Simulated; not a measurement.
# Li3PrSb2, PBEsol: a self-consistent calculation at fixed positions

Program: an electronic-structure code (development build), plane waves with its own PAW datasets. The cell is a known structure type with other elements put in, then strained and with its atoms displaced. It was generated, and needn't be a real material.

## Input

Lengths are in Å, energies in eV and positions fractional. Keys for the starting density, mixing and convergence are left out.

```yaml
crystal:
  lattice:
    - [4.717544, -0.073666, -0.090835]
    - [-2.422569, 4.082879, 0.110536]
    - [-0.145751, 0.120651, 6.969474]
  atoms:
    - { symbol: Li, position: [0.345662, 0.667606, 0.642138] }
    - { symbol: Li, position: [0.668678, 0.345261, 0.347873] }
    - { symbol: Li, position: [0.999449, 0.979867, 0.508406] }
    - { symbol: Pr, position: [0.992071, 0.980221, 0.012516] }
    - { symbol: Sb, position: [0.364353, 0.703191, 0.231702] }
    - { symbol: Sb, position: [0.682544, 0.36271, 0.74329] }
kpoints:
  mp_grid: { grid: [5, 5, 3], shift: [0.5, 0.0, 0.5] }
magnetization:
  spin_polarized: false
scf:
  occupations: { method: fermi_dirac, width: 0.0441 }
  lower_state_search: "off"
hamiltonian:
  pseudopotentials: { kind: paw }
  xc: pbesol
basis:
  ecutwfc: 420
```

## Result

- Free energy: -20270.5479 eV per cell, -3378.4246 eV per atom (its zero depends on the PAW datasets)
- Energy extrapolated to zero smearing: -20270.4522 eV per cell
- Valence electrons: 52
- k-points at the start of the run: 38
- Spin: not polarised

Electrons near each atom are the smooth valence density's integral over a sphere (radii in Å: Li 1.40, Pr 1.40, Sb 1.40). The spheres may overlap, only waves up to 11 Å⁻¹ are summed, and the values aren't ionic charges.

| Atom | Electrons |
|---|---|
| Li 1 | 2.74 |
| Li 2 | 2.77 |
| Li 3 | 2.55 |
| Pr 4 | 10.42 |
| Sb 5 | 13.27 |
| Sb 6 | 13.23 |

Long-wave Fourier components of the smooth valence density, as its integral over the cell times exp(-iG·r), in electrons:

| h k l | d, Å | Re | Im |
|---|---|---|---|
| 0 0 1 | 6.963 | 5.98 | -0.72 |
| 1 -1 0 | 4.127 | -2.49 | -1.52 |
| 0 1 0 | 4.043 | -2.79 | 3.53 |
| 1 0 0 | 4.019 | -4.14 | 2.28 |
| 1 -1 -1 | 3.632 | -9.41 | 0.38 |
| 0 1 1 | 3.547 | 20.7 | -2.06 |
| 1 0 -1 | 3.507 | 19.4 | -2.85 |
| 0 0 2 | 3.481 | -12.2 | -4.49 |
| 1 -1 1 | 3.473 | 19.9 | 1.66 |
| 1 0 1 | 3.455 | -8.39 | 1.03 |
| 0 1 -1 | 3.448 | -8.49 | 5.75 |
| 1 -1 -2 | 2.731 | 10.6 | -0.12 |
| 0 1 2 | 2.682 | 18.5 | -0.55 |
| 1 0 -2 | 2.654 | 18.6 | -2.06 |

This state isn't known to be the ground state.
